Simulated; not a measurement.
# NdBi4O8Mo2, PBE: a self-consistent calculation at fixed positions

Program: an electronic-structure code (development build), plane waves with its own PAW datasets. The cell is a crystal's, with a point defect. It was generated, and needn't be a real material.

## Input

Lengths are in Å, energies in eV and positions fractional. Keys for the starting density, mixing and convergence are left out.

```yaml
crystal:
  lattice:
    - [7.607489, 0.050884, -0.105451]
    - [0.025442, 3.728845, -0.081289]
    - [3.682478, -0.161519, 8.472182]
  atoms:
    - { symbol: Nd, position: [0.520638, 0.026713, 0.999815], spin: 3.0 }
    - { symbol: Bi, position: [0.388583, 0.50889, 0.724012] }
    - { symbol: Bi, position: [0.889033, 0.508098, 0.717138] }
    - { symbol: Bi, position: [0.12323, 0.497987, 0.275651] }
    - { symbol: Bi, position: [0.599422, 0.516096, 0.295125] }
    - { symbol: O, position: [0.333174, 0.019358, 0.841603] }
    - { symbol: O, position: [0.831063, 0.971936, 0.834629] }
    - { symbol: O, position: [0.078694, 0.50272, 0.839744] }
    - { symbol: O, position: [0.584767, 0.478357, 0.837658] }
    - { symbol: O, position: [0.164225, 0.982499, 0.167023] }
    - { symbol: O, position: [0.673272, 0.00987, 0.165586] }
    - { symbol: O, position: [0.420247, 0.492395, 0.165426] }
    - { symbol: O, position: [0.918415, 0.507143, 0.168241] }
    - { symbol: Mo, position: [0.245524, 0.00511, 0.485103], spin: 2.0 }
    - { symbol: Mo, position: [0.75006, 0.988932, 0.507226], spin: 2.0 }
kpoints:
  mp_grid: { grid: [3, 5, 2], shift: [0.5, 0.5, 0.5] }
magnetization:
  spin_polarized: true
scf:
  occupations: { method: fermi_dirac }
hamiltonian:
  pseudopotentials: { kind: paw }
  xc: pbe
total_charge: 1
basis:
  ecutwfc: 420
```

## Result

- Free energy: -71364.8109 eV per cell, -4757.6541 eV per atom (its zero depends on the PAW datasets)
- Energy extrapolated to zero smearing: -71364.6426 eV per cell
- Valence electrons: 149
- k-points at the start of the run: 15
- Spin: collinear
- Total spin moment of the cell: about 2.2 μB

Electrons near each atom are the smooth valence density's integral over a sphere (radii in Å: Nd 1.40, Bi 1.40, O 0.95, Mo 1.40). The spheres may overlap, only waves up to 11 Å⁻¹ are summed, and the values aren't ionic charges. The spin moments are the program's own, from other spheres that don't overlap.

| Atom | Electrons | Spin moment, μB |
|---|---|---|
| Nd 1 | 11.73 | 2.42 |
| Bi 2 | 12.96 | 0.00 |
| Bi 3 | 13.06 | 0.00 |
| Bi 4 | 13.07 | 0.00 |
| Bi 5 | 12.91 | 0.00 |
| O 6 | 5.65 | -0.02 |
| O 7 | 5.71 | -0.02 |
| O 8 | 5.48 | -0.05 |
| O 9 | 5.77 | -0.04 |
| O 10 | 5.65 | -0.09 |
| O 11 | 5.64 | -0.07 |
| O 12 | 5.79 | -0.03 |
| O 13 | 5.45 | -0.12 |
| Mo 14 | 12.24 | -3.13 |
| Mo 15 | 12.21 | 3.21 |

Long-wave Fourier components of the smooth valence density, as its integral over the cell times exp(-iG·r), in electrons:

| h k l | d, Å | Re | Im |
|---|---|---|---|
| 0 0 1 | 8.516 | 0.03 | -0.72 |
| 1 0 0 | 7.017 | -12.1 | 0.45 |
| 1 0 1 | 6.874 | -14.1 | 1.09 |
| 1 0 -1 | 4.611 | -5.91 | -0.13 |
| 1 0 2 | 4.490 | -6.40 | -0.19 |
| 0 0 2 | 4.258 | -28.4 | 3.01 |
| 2 0 1 | 3.802 | -11.4 | -0.51 |
| 0 1 0 | 3.726 | -11.1 | 0.72 |
| 2 0 0 | 3.508 | -3.39 | -2.31 |
| 0 1 -1 | 3.469 | -2.33 | -1.51 |
| 2 0 2 | 3.437 | -1.03 | -3.67 |
| 0 1 1 | 3.360 | -1.79 | -2.67 |
| 1 1 0 | 3.332 | -7.58 | 4.39 |
| 1 -1 1 | 3.284 | -7.75 | -1.32 |

This state isn't known to be the ground state. An open f shell has many self-consistent states, and a run often ends in a higher one.
